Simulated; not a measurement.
# Ga3Mg3Tm3, PBE: a self-consistent calculation at fixed positions

Program: an electronic-structure code (development build), plane waves with its own PAW datasets. The cell is a known structure type with other elements put in, then strained and with its atoms displaced. It was generated, and needn't be a real material.

## Input

Lengths are in Å, energies in eV and positions fractional. Keys for the starting density, mixing and convergence are left out.

```yaml
crystal:
  lattice:
    - [3.592154, 6.21223, 0.223381]
    - [-3.586512, 6.208973, 0.023481]
    - [0.120784, 0.086118, 4.410472]
  atoms:
    - { symbol: Ga, position: [0.995857, 0.975607, 0.992015] }
    - { symbol: Ga, position: [0.323243, 0.326982, 0.479746] }
    - { symbol: Ga, position: [0.637204, 0.688205, 0.519644] }
    - { symbol: Mg, position: [0.761621, 0.247739, 0.492541] }
    - { symbol: Mg, position: [0.215075, 0.017421, 0.496006] }
    - { symbol: Mg, position: [0.027814, 0.754853, 0.452026] }
    - { symbol: Tm, position: [0.427166, 0.581464, 0.998744] }
    - { symbol: Tm, position: [0.572048, 0.002959, 0.026021] }
    - { symbol: Tm, position: [0.032605, 0.424705, 0.97142] }
kpoints:
  mp_grid: { grid: [3, 3, 4], shift: [0.5, 0.0, 0.5] }
magnetization:
  spin_polarized: true
scf:
  occupations: { method: fermi_dirac }
hamiltonian:
  pseudopotentials: { kind: paw }
  xc: pbe
basis:
  ecutwfc: 420
```

## Result

- Free energy: -55858.2777 eV per cell, -6206.4753 eV per atom (its zero depends on the PAW datasets)
- Energy extrapolated to zero smearing: -55857.9075 eV per cell
- Valence electrons: 138
- k-points at the start of the run: 18
- Spin: collinear
- Total spin moment of the cell: about 4.4 μB

Electrons near each atom are the smooth valence density's integral over a sphere (radii in Å: Ga 1.40, Mg 1.40, Tm 1.40). The spheres may overlap, only waves up to 11 Å⁻¹ are summed, and the values aren't ionic charges. The spin moments are the program's own, from other spheres that don't overlap.

| Atom | Electrons | Spin moment, μB |
|---|---|---|
| Ga 1 | 12.17 | 0.00 |
| Ga 2 | 12.22 | 0.01 |
| Ga 3 | 12.07 | 0.01 |
| Mg 4 | 8.99 | 0.00 |
| Mg 5 | 9.10 | 0.00 |
| Mg 6 | 9.16 | 0.00 |
| Tm 7 | 20.88 | 1.40 |
| Tm 8 | 20.86 | 1.41 |
| Tm 9 | 20.84 | 1.39 |

Long-wave Fourier components of the smooth valence density, as its integral over the cell times exp(-iG·r), in electrons:

| h k l | d, Å | Re | Im |
|---|---|---|---|
| 0 1 0 | 6.211 | -4.68 | 1.62 |
| 1 0 0 | 6.207 | -6.53 | -6.99 |
| 1 1 0 | 6.207 | -6.57 | 3.29 |
| 0 0 1 | 4.403 | 20.7 | -2.11 |
| 1 0 1 | 3.711 | -3.21 | 2.54 |
| 1 1 1 | 3.660 | 2.11 | 5.33 |
| 0 1 -1 | 3.640 | -3.70 | 8.10 |
| 1 -1 0 | 3.585 | 3.90 | 20.2 |
| 1 2 0 | 3.585 | 4.59 | 19.3 |
| 2 1 0 | 3.583 | 3.37 | -3.34 |
| 0 1 1 | 3.545 | -2.01 | -2.61 |
| 1 1 -1 | 3.526 | -10.2 | 6.24 |
| 1 0 -1 | 3.482 | -2.38 | -4.19 |
| 0 2 0 | 3.106 | 23.3 | 1.36 |

This state isn't known to be the ground state. An open f shell has many self-consistent states, and a run often ends in a higher one.
